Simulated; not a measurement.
# La2Ni2Sb2H2, PBE: a self-consistent calculation at fixed positions

Program: an electronic-structure code (development build), plane waves with its own PAW datasets. The cell is a known structure type with other elements put in, at an estimated volume. It was generated, and needn't be a real material.

## Input

Lengths are in Å, energies in eV and positions fractional. Keys for the starting density, mixing and convergence are left out.

```yaml
crystal:
  lattice:
    - [4.366997, 0.0, 0.0]
    - [0.0, 4.366997, 0.0]
    - [0.0, 0.0, 8.472663]
  atoms:
    - { symbol: La, position: [0.25, 0.25, 0.15473] }
    - { symbol: La, position: [0.75, 0.75, 0.84527] }
    - { symbol: Ni, position: [0.75, 0.25, 0.5] }
    - { symbol: Ni, position: [0.25, 0.75, 0.5] }
    - { symbol: Sb, position: [0.25, 0.25, 0.65441] }
    - { symbol: Sb, position: [0.75, 0.75, 0.34559] }
    - { symbol: H, position: [0.75, 0.25, 0.0] }
    - { symbol: H, position: [0.25, 0.75, 0.0] }
kpoints:
  mp_grid: { grid: [4, 4, 2], shift: [0.0, 0.0, 0.0] }
magnetization:
  spin_polarized: false
scf:
  occupations: { method: fermi_dirac }
  lower_state_search: "off"
hamiltonian:
  pseudopotentials: { kind: paw }
  xc: pbe
basis:
  ecutwfc: 420
```

## Result

- Free energy: -37185.6752 eV per cell, -4648.2094 eV per atom (its zero depends on the PAW datasets)
- Energy extrapolated to zero smearing: -37185.6005 eV per cell
- Valence electrons: 90
- k-points at the start of the run: 12
- Spin: not polarised

Electrons near each atom are the smooth valence density's integral over a sphere (radii in Å: La 1.40, Ni 1.38, Sb 1.40, H 0.66). The spheres may overlap, only waves up to 11 Å⁻¹ are summed, and the values aren't ionic charges.

| Atom | Electrons |
|---|---|
| La 1 | 8.13 |
| La 2 | 8.13 |
| Ni 3 | 17.67 |
| Ni 4 | 17.67 |
| Sb 5 | 13.27 |
| Sb 6 | 13.27 |
| H 7 | 0.64 |
| H 8 | 0.64 |

Long-wave Fourier components of the smooth valence density, as its integral over the cell times exp(-iG·r), in electrons:

| h k l | d, Å | Re | Im |
|---|---|---|---|
| 0 0 1 | 8.473 | -37.8 | 0.00 |
| 0 0 2 | 4.236 | 20.0 | 0.00 |
| 0 1 1 | 3.882 | 8.23 | 0.00 |
| 0 1 -1 | 3.882 | -8.23 | 0.00 |
| 1 0 1 | 3.882 | 8.23 | 0.00 |
| 1 0 -1 | 3.882 | -8.23 | 0.00 |
| 1 1 0 | 3.088 | 2.71 | 0.00 |
| 1 -1 0 | 3.088 | -2.71 | 0.00 |
| 0 1 2 | 3.041 | -24.2 | 0.00 |
| 0 1 -2 | 3.041 | 24.2 | 0.00 |
| 1 0 2 | 3.041 | -24.2 | 0.00 |
| 1 0 -2 | 3.041 | 24.2 | 0.00 |
| 1 1 1 | 2.901 | -19.9 | 0.00 |
| 1 1 -1 | 2.901 | -19.9 | 0.00 |

This state isn't known to be the ground state.
